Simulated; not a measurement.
# LaH, PBE: a self-consistent calculation at fixed positions

Program: an electronic-structure code (development build), plane waves with its own PAW datasets. The cell is a known structure type with other elements put in, at an estimated volume. It was generated, and needn't be a real material.

## Input

Lengths are in Å, energies in eV and positions fractional. Keys for the starting density, mixing and convergence are left out.

```yaml
crystal:
  lattice:
    - [0.0, 2.609267, 2.609267]
    - [2.609267, 0.0, 2.609267]
    - [2.609267, 2.609267, 0.0]
  atoms:
    - { symbol: La, position: [0.0, 0.0, 0.0] }
    - { symbol: H, position: [0.5, 0.5, 0.5] }
kpoints:
  mp_grid: { grid: [6, 6, 6], shift: [0.0, 0.0, 0.0] }
magnetization:
  spin_polarized: false
scf:
  occupations: { method: fermi_dirac, width: 0.1436 }
  lower_state_search: "off"
hamiltonian:
  pseudopotentials: { kind: paw }
  xc: pbe
basis:
  ecutwfc: 420
```

## Result

- Free energy: -6266.8396 eV per cell, -3133.4198 eV per atom (its zero depends on the PAW datasets)
- Energy extrapolated to zero smearing: -6266.7976 eV per cell
- Valence electrons: 12
- k-points at the start of the run: 16
- Spin: not polarised

Electrons near each atom are the smooth valence density's integral over a sphere (radii in Å: La 1.40, H 0.66). The spheres may overlap, only waves up to 11 Å⁻¹ are summed, and the values aren't ionic charges.

| Atom | Electrons |
|---|---|
| La 1 | 8.31 |
| H 2 | 0.64 |

Long-wave Fourier components of the smooth valence density, as its integral over the cell times exp(-iG·r), in electrons:

| h k l | d, Å | Re | Im |
|---|---|---|---|
| 0 0 1 | 3.013 | 3.31 | 0.00 |
| 0 1 0 | 3.013 | 3.31 | 0.00 |
| 1 0 0 | 3.013 | 3.31 | 0.00 |
| 1 1 1 | 3.013 | 3.31 | 0.00 |
| 0 1 1 | 2.609 | 3.62 | 0.00 |
| 1 0 1 | 2.609 | 3.62 | 0.00 |
| 1 1 0 | 2.609 | 3.62 | 0.00 |
| 0 1 -1 | 1.845 | 1.41 | 0.00 |
| 1 0 -1 | 1.845 | 1.41 | 0.00 |
| 1 1 2 | 1.845 | 1.41 | 0.00 |
| 1 2 1 | 1.845 | 1.41 | 0.00 |
| 1 -1 0 | 1.845 | 1.41 | 0.00 |
| 2 1 1 | 1.845 | 1.41 | 0.00 |
| 0 1 2 | 1.573 | -0.02 | 0.00 |

This state isn't known to be the ground state.
